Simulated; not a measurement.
# Eu2ErCu2Te6, a composed functional: a self-consistent calculation at fixed positions

Program: an electronic-structure code (development build), plane waves with its own PAW datasets. The cell is a crystal's, with a point defect. It was generated, and needn't be a real material.

## Input

Lengths are in Å, energies in eV and positions fractional. Keys for the starting density, mixing and convergence are left out.

```yaml
crystal:
  lattice:
    - [4.460941, 0.017466, -0.00186]
    - [2.201411, -7.201846, 0.012036]
    - [0.004816, 0.020178, -11.031817]
  atoms:
    - { symbol: Eu, position: [0.754544, 0.479531, 0.742561] }
    - { symbol: Eu, position: [0.225976, 0.523136, 0.265087] }
    - { symbol: Er, position: [0.962871, 0.004135, 0.990438] }
    - { symbol: Cu, position: [0.47597, 0.029361, 0.774211] }
    - { symbol: Cu, position: [0.524395, 0.939566, 0.229445] }
    - { symbol: Te, position: [0.062708, 0.85864, 0.743219] }
    - { symbol: Te, position: [0.933889, 0.146986, 0.241551] }
    - { symbol: Te, position: [0.398366, 0.263635, 0.935177] }
    - { symbol: Te, position: [0.608924, 0.726669, 0.422093] }
    - { symbol: Te, position: [0.669498, 0.705986, 0.057157] }
    - { symbol: Te, position: [0.349733, 0.275045, 0.562409] }
kpoints:
  mp_grid: { grid: [4, 3, 2], shift: [0.5, 0.0, 0.5] }
magnetization:
  spin_polarized: false
scf:
  occupations: { method: fermi_dirac }
  lower_state_search: "off"
hamiltonian:
  pseudopotentials: { kind: paw }
  xc:
    exchange: { pbe: { weight: 1.0, kappa: 1.205, mu: 0.2007 } }
    correlation: pbe
basis:
  ecutwfc: 420
```

## Result

- Free energy: -84614.6100 eV per cell, -7692.2373 eV per atom (its zero depends on the PAW datasets)
- Energy extrapolated to zero smearing: -84613.4186 eV per cell
- Valence electrons: 190
- k-points at the start of the run: 12
- Spin: not polarised

Electrons near each atom are the smooth valence density's integral over a sphere (radii in Å: Eu 1.40, Er 1.40, Cu 1.40, Te 1.40). The spheres may overlap, only waves up to 11 Å⁻¹ are summed, and the values aren't ionic charges.

| Atom | Electrons |
|---|---|
| Eu 1 | 14.57 |
| Eu 2 | 14.62 |
| Er 3 | 20.06 |
| Cu 4 | 18.55 |
| Cu 5 | 18.45 |
| Te 6 | 14.19 |
| Te 7 | 14.13 |
| Te 8 | 14.25 |
| Te 9 | 14.08 |
| Te 10 | 14.17 |
| Te 11 | 14.00 |

Long-wave Fourier components of the smooth valence density, as its integral over the cell times exp(-iG·r), in electrons:

| h k l | d, Å | Re | Im |
|---|---|---|---|
| 0 0 1 | 11.032 | 24.8 | 0.59 |
| 0 1 0 | 7.210 | 33.2 | 2.31 |
| 0 1 -1 | 6.046 | 11.6 | -4.28 |
| 0 1 1 | 6.026 | 38.9 | 2.42 |
| 0 0 2 | 5.516 | -32.0 | 4.39 |
| 0 1 -2 | 4.389 | -8.84 | -6.51 |
| 0 1 2 | 4.373 | -9.35 | -2.97 |
| 1 0 0 | 4.271 | -23.1 | 5.70 |
| 1 1 0 | 4.252 | -22.6 | 0.33 |
| 1 0 1 | 3.986 | 16.0 | 9.84 |
| 1 0 -1 | 3.981 | 8.36 | 10.6 |
| 1 1 -1 | 3.968 | 18.3 | 2.51 |
| 1 1 1 | 3.967 | 4.78 | 6.73 |
| 0 0 3 | 3.677 | 11.1 | 2.85 |

This state isn't known to be the ground state.
